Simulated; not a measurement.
# Be4P, a composed functional: a self-consistent calculation at fixed positions

Program: an electronic-structure code (development build), plane waves with its own PAW datasets. The system is an isolated atom, molecule or cluster in a periodic box.

## Input

Lengths are in Å, energies in eV and positions fractional. Keys for the starting density, mixing and convergence are left out.

```yaml
crystal:
  lattice:
    - [10.91482, 0.0, 0.0]
    - [0.0, 12.808214, 0.0]
    - [0.0, 0.0, 11.669898]
  atoms:
    - { symbol: Be, position: [0.361954077, 0.513998384, 0.361982077], spin: 0.4 }
    - { symbol: Be, position: [0.535631076, 0.665905252, 0.500575943], spin: 0.4 }
    - { symbol: Be, position: [0.471837589, 0.334094748, 0.500223344], spin: 0.4 }
    - { symbol: P, position: [0.501562684, 0.503102076, 0.502128947], spin: 0.4 }
    - { symbol: Be, position: [0.638045923, 0.485363369, 0.638017923], spin: 0.4 }
kpoints:
  mp_grid: { grid: [1, 1, 1], shift: [0.0, 0.0, 0.0] }
magnetization:
  spin_polarized: true
scf:
  occupations: { method: gaussian, width: 0.0109 }
hamiltonian:
  pseudopotentials: { kind: paw }
  xc:
    exchange: { pbe: { weight: 1.0, kappa: 1.171, mu: 0.1337 } }
    correlation: lyp
basis:
  ecutwfc: 420
total_charge: 1
```

## Result

- Free energy: -1086.9430 eV per cell, -217.3886 eV per atom (its zero depends on the PAW datasets)
- Energy extrapolated to zero smearing: -1086.9430 eV per cell
- Valence electrons: 12
- k-points at the start of the run: 1
- Spin: collinear
- Total spin moment of the cell: about 0.0 μB

Electrons near each atom are the smooth valence density's integral over a sphere (radii in Å: Be 1.31, P 1.39). The spheres may overlap, only waves up to 11 Å⁻¹ are summed, and the values aren't ionic charges. The spin moments are the program's own, from other spheres that don't overlap.

| Atom | Electrons | Spin moment, μB |
|---|---|---|
| Be 1 | 1.17 | -0.21 |
| Be 2 | 1.28 | -0.20 |
| Be 3 | 1.22 | 0.21 |
| P 4 | 4.59 | 0.00 |
| Be 5 | 1.21 | 0.20 |

Long-wave Fourier components of the smooth valence density, as its integral over the cell times exp(-iG·r), in electrons:

| h k l | d, Å | Re | Im |
|---|---|---|---|
| 0 1 0 | 12.808 | -9.65 | 0.09 |
| 0 0 1 | 11.670 | -9.97 | 0.08 |
| 1 0 0 | 10.915 | -9.78 | 0.12 |
| 0 1 1 | 8.626 | 8.07 | -0.15 |
| 0 1 -1 | 8.626 | 7.75 | -0.02 |
| 1 1 0 | 8.307 | 7.48 | -0.15 |
| 1 -1 0 | 8.307 | 8.10 | -0.01 |
| 1 0 1 | 7.971 | 6.90 | -0.18 |
| 1 0 -1 | 7.971 | 9.96 | -0.04 |
| 1 1 1 | 6.768 | -4.97 | 0.22 |
| 1 1 -1 | 6.768 | -7.63 | 0.08 |
| 1 -1 1 | 6.768 | -5.50 | 0.07 |
| 1 -1 -1 | 6.768 | -8.48 | -0.05 |
| 0 2 0 | 6.404 | 5.51 | -0.16 |

This state isn't known to be the ground state.
